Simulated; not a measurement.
# FeCl2, a composed functional: a self-consistent calculation at fixed positions

Program: an electronic-structure code (development build), plane waves with its own PAW datasets. The cell matches entry 9014952 of the Crystallography Open Database, at 1.050 times its volume per atom.

## Input

Lengths are in Å, energies in eV and positions fractional. Keys for the starting density, mixing and convergence are left out.

```yaml
crystal:
  lattice:
    - [1.825352, 3.161599, 0.0]
    - [-1.825352, 3.161599, 0.0]
    - [0.0, -2.107733, 5.889372]
  atoms:
    - { symbol: Fe, position: [0.0, 0.0, 0.0] }
    - { symbol: Cl, position: [0.58793, 0.58794, 0.7638] }
    - { symbol: Cl, position: [0.41207, 0.41206, 0.2362] }
kpoints:
  mp_grid: { grid: [6, 6, 3], shift: [0.5, 0.5, 0.0] }
magnetization:
  spin_polarized: false
scf:
  occupations: { method: methfessel_paxton, width: 0.053 }
  lower_state_search: "off"
hamiltonian:
  pseudopotentials: { kind: paw }
  xc: { exchange: r2scan, correlation: pbe }
basis:
  ecutwfc: 500
```

## Result

- Free energy: -6654.1743 eV per cell, -2218.0581 eV per atom (its zero depends on the PAW datasets)
- Energy extrapolated to zero smearing: -6654.1743 eV per cell
- Valence electrons: 30
- k-points at the start of the run: 33
- Spin: not polarised

Electrons near each atom are the smooth valence density's integral over a sphere (radii in Å: Fe 1.40, Cl 1.28). The spheres may overlap, only waves up to 11 Å⁻¹ are summed, and the values aren't ionic charges.

| Atom | Electrons |
|---|---|
| Fe 1 | 15.08 |
| Cl 2 | 6.22 |
| Cl 3 | 6.22 |

Long-wave Fourier components of the smooth valence density, as its integral over the cell times exp(-iG·r), in electrons:

| h k l | d, Å | Re | Im |
|---|---|---|---|
| 0 0 1 | 5.889 | 15.3 | 0.00 |
| 1 0 0 | 3.112 | 5.33 | 0.00 |
| 0 1 0 | 3.112 | 5.33 | 0.00 |
| 1 1 -1 | 3.112 | 5.33 | 0.00 |
| 0 1 -1 | 2.977 | 14.4 | 0.00 |
| 1 0 -1 | 2.977 | 14.4 | 0.00 |
| 1 1 0 | 2.977 | 14.4 | 0.00 |
| 0 0 2 | 2.945 | 4.61 | 0.00 |
| 1 0 1 | 2.571 | 7.09 | 0.00 |
| 1 1 -2 | 2.571 | 7.09 | 0.00 |
| 0 1 1 | 2.571 | 7.09 | 0.00 |
| 0 1 -2 | 2.356 | 13.8 | 0.00 |
| 1 0 -2 | 2.356 | 13.8 | 0.00 |
| 1 1 1 | 2.356 | 13.8 | 0.00 |

This state isn't known to be the ground state.
